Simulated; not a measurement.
# H4Nd2, r2SCAN: a self-consistent calculation at fixed positions

Program: an electronic-structure code (development build), plane waves with its own PAW datasets. The cell is a slab in vacuum. It was generated, and needn't be a real material.

## Input

Lengths are in Å, energies in eV and positions fractional. Keys for the starting density, mixing and convergence are left out.

```yaml
crystal:
  lattice:
    - [3.901748, 0.0, 0.0]
    - [-1.898593, -3.38274, 0.0]
    - [0.0, 0.0, 18.059593]
  atoms:
    - { symbol: H, position: [0.498389, 0.508364, 0.136592] }
    - { symbol: H, position: [0.800322, 0.14058, 0.307104] }
    - { symbol: H, position: [0.834509, 0.180296, 0.043226] }
    - { symbol: H, position: [0.192802, 0.865706, 0.218856] }
    - { symbol: Nd, position: [0.173752, 0.841823, 0.089616] }
    - { symbol: Nd, position: [0.503837, 0.517616, 0.263005] }
kpoints:
  mp_grid: { grid: [5, 5, 1], shift: [0.5, 0.5, 0.0] }
magnetization:
  spin_polarized: false
scf:
  occupations: { method: fermi_dirac, width: 0.1324 }
  lower_state_search: standard
hamiltonian:
  pseudopotentials: { kind: paw }
  xc: r2scan
basis:
  ecutwfc: 500
```

## Result

- Free energy: -14751.7407 eV per cell, -2458.6234 eV per atom (its zero depends on the PAW datasets)
- Energy extrapolated to zero smearing: -14751.2087 eV per cell
- Valence electrons: 32
- k-points at the start of the run: 13
- Spin: not polarised

Electrons near each atom are the smooth valence density's integral over a sphere (radii in Å: H 0.66, Nd 1.40). The spheres may overlap, only waves up to 11 Å⁻¹ are summed, and the values aren't ionic charges.

| Atom | Electrons |
|---|---|
| H 1 | 0.68 |
| H 2 | 0.67 |
| H 3 | 0.66 |
| H 4 | 0.68 |
| Nd 5 | 11.46 |
| Nd 6 | 11.47 |

Long-wave Fourier components of the smooth valence density, as its integral over the cell times exp(-iG·r), in electrons:

| h k l | d, Å | Re | Im |
|---|---|---|---|
| 0 0 1 | 18.060 | 11.9 | -23.8 |
| 0 0 2 | 9.030 | -8.05 | -10.6 |
| 0 0 3 | 6.020 | 1.40 | -0.18 |
| 0 0 4 | 4.515 | 3.35 | -11.3 |
| 0 0 5 | 3.612 | -11.1 | -10.3 |
| 1 0 0 | 3.402 | -3.83 | -5.58 |
| 0 1 0 | 3.383 | -2.63 | 6.17 |
| 1 -1 0 | 3.357 | 3.14 | -4.93 |
| 1 0 1 | 3.344 | 0.23 | 0.24 |
| 1 0 -1 | 3.344 | 6.39 | -10.7 |
| 0 1 1 | 3.325 | 7.53 | 9.27 |
| 0 1 -1 | 3.325 | -0.17 | 0.17 |
| 1 -1 1 | 3.301 | -5.97 | -10.0 |
| 1 -1 -1 | 3.301 | -0.93 | -0.10 |

This state isn't known to be the ground state.
